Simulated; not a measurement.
# Rb4Si2As4, a composed functional: a self-consistent calculation at fixed positions

Program: an electronic-structure code (development build), plane waves with its own PAW datasets. The cell is a known structure type with other elements put in, then strained and with its atoms displaced. It was generated, and needn't be a real material.

## Input

Lengths are in Å, energies in eV and positions fractional. Keys for the starting density, mixing and convergence are left out.

```yaml
crystal:
  lattice:
    - [-0.051741, -0.066373, 6.409466]
    - [6.96781, -3.80707, 3.185742]
    - [7.064303, 3.892337, -3.301997]
  atoms:
    - { symbol: Rb, position: [0.316196, 0.023133, 0.680317] }
    - { symbol: Rb, position: [0.660514, 0.968854, 0.31383] }
    - { symbol: Rb, position: [0.173604, 0.705177, 0.013035] }
    - { symbol: Rb, position: [0.861739, 0.317744, 0.998407] }
    - { symbol: Si, position: [0.256258, 0.507857, 0.500553] }
    - { symbol: Si, position: [0.728978, 0.494169, 0.480235] }
    - { symbol: As, position: [0.362867, 0.755527, 0.42894] }
    - { symbol: As, position: [0.640882, 0.248164, 0.554287] }
    - { symbol: As, position: [0.174104, 0.448493, 0.738513] }
    - { symbol: As, position: [0.858759, 0.551186, 0.264898] }
kpoints:
  mp_grid: { grid: [4, 3, 3], shift: [0.0, 0.0, 0.5] }
magnetization:
  spin_polarized: false
scf:
  occupations: { method: fermi_dirac }
  lower_state_search: "off"
hamiltonian:
  pseudopotentials: { kind: paw }
  xc: { exchange: b88, correlation: lyp }
basis:
  ecutwfc: 420
```

## Result

- Free energy: -33868.7157 eV per cell, -3386.8716 eV per atom (its zero depends on the PAW datasets)
- Energy extrapolated to zero smearing: -33868.7144 eV per cell
- Valence electrons: 104
- k-points at the start of the run: 19
- Spin: not polarised

Electrons near each atom are the smooth valence density's integral over a sphere (radii in Å: Rb 1.40, Si 1.40, As 1.40). The spheres may overlap, only waves up to 11 Å⁻¹ are summed, and the values aren't ionic charges.

| Atom | Electrons |
|---|---|
| Rb 1 | 7.46 |
| Rb 2 | 7.46 |
| Rb 3 | 7.46 |
| Rb 4 | 7.45 |
| Si 5 | 3.58 |
| Si 6 | 3.52 |
| As 7 | 14.22 |
| As 8 | 14.22 |
| As 9 | 14.15 |
| As 10 | 14.26 |

Long-wave Fourier components of the smooth valence density, as its integral over the cell times exp(-iG·r), in electrons:

| h k l | d, Å | Re | Im |
|---|---|---|---|
| 0 1 1 | 7.015 | 19.2 | 0.93 |
| 0 0 1 | 6.737 | -25.2 | -2.32 |
| 0 1 0 | 6.671 | -22.3 | 0.73 |
| 1 0 -1 | 5.865 | 0.04 | -0.47 |
| 1 1 0 | 5.793 | -0.59 | -0.59 |
| 1 1 -1 | 4.957 | 6.86 | -2.24 |
| 1 0 0 | 4.859 | -1.83 | -2.48 |
| 1 0 -2 | 4.088 | -15.3 | 3.76 |
| 1 2 0 | 4.011 | 19.3 | -1.14 |
| 0 1 2 | 4.008 | -10.4 | -2.51 |
| 1 -1 -1 | 4.003 | 16.1 | -3.03 |
| 1 1 1 | 3.985 | -18.9 | 0.53 |
| 0 2 1 | 3.967 | -6.36 | 2.10 |
| 0 1 -1 | 3.816 | -21.6 | 0.41 |

This state isn't known to be the ground state.
